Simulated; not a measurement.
# InB2Co3, PBE: a self-consistent calculation at fixed positions

Program: an electronic-structure code (development build), plane waves with its own PAW datasets. The cell is a known structure type with other elements put in, then strained and with its atoms displaced. It was generated, and needn't be a real material.

## Input

Lengths are in Å, energies in eV and positions fractional. Keys for the starting density, mixing and convergence are left out.

```yaml
crystal:
  lattice:
    - [5.003771, -0.057211, -0.050741]
    - [-2.551432, 4.41042, -0.010342]
    - [-0.031265, -0.025409, 3.049183]
  atoms:
    - { symbol: In, position: [0.971095, 0.977071, 0.030273] }
    - { symbol: B, position: [0.324318, 0.649155, 0.006495] }
    - { symbol: B, position: [0.657357, 0.32521, 0.964228] }
    - { symbol: Co, position: [0.445362, 0.991765, 0.53444] }
    - { symbol: Co, position: [0.507217, 0.447134, 0.510133] }
    - { symbol: Co, position: [0.988463, 0.510083, 0.502106] }
kpoints:
  mp_grid: { grid: [4, 4, 6], shift: [0.0, 0.5, 0.0] }
magnetization:
  spin_polarized: false
scf:
  occupations: { method: fermi_dirac }
  lower_state_search: "off"
hamiltonian:
  pseudopotentials: { kind: paw }
  xc: pbe
basis:
  ecutwfc: 420
```

## Result

- Free energy: -21287.2054 eV per cell, -3547.8676 eV per atom (its zero depends on the PAW datasets)
- Energy extrapolated to zero smearing: -21287.1220 eV per cell
- Valence electrons: 70
- k-points at the start of the run: 48
- Spin: not polarised

Electrons near each atom are the smooth valence density's integral over a sphere (radii in Å: In 1.40, B 1.15, Co 1.39). The spheres may overlap, only waves up to 11 Å⁻¹ are summed, and the values aren't ionic charges.

| Atom | Electrons |
|---|---|
| In 1 | 11.40 |
| B 2 | 2.79 |
| B 3 | 3.30 |
| Co 4 | 17.34 |
| Co 5 | 17.51 |
| Co 6 | 17.33 |

Long-wave Fourier components of the smooth valence density, as its integral over the cell times exp(-iG·r), in electrons:

| h k l | d, Å | Re | Im |
|---|---|---|---|
| 1 -1 0 | 4.388 | -7.15 | -11.2 |
| 0 1 0 | 4.380 | -6.34 | -1.89 |
| 1 0 0 | 4.301 | -6.27 | -1.54 |
| 0 0 1 | 3.048 | -27.6 | 2.59 |
| 1 -2 0 | 2.548 | -0.23 | 6.21 |
| 0 1 -1 | 2.522 | 15.6 | 2.90 |
| 1 0 -1 | 2.518 | 14.9 | 7.69 |
| 1 -1 -1 | 2.515 | 15.4 | 12.3 |
| 2 -1 0 | 2.501 | -4.26 | 10.6 |
| 1 1 0 | 2.497 | -3.10 | 1.02 |
| 1 -1 1 | 2.492 | 17.8 | 6.03 |
| 0 1 1 | 2.483 | 16.5 | 3.53 |
| 1 0 1 | 2.457 | 16.1 | -0.74 |
| 2 -2 0 | 2.194 | 30.6 | 1.73 |

This state isn't known to be the ground state.
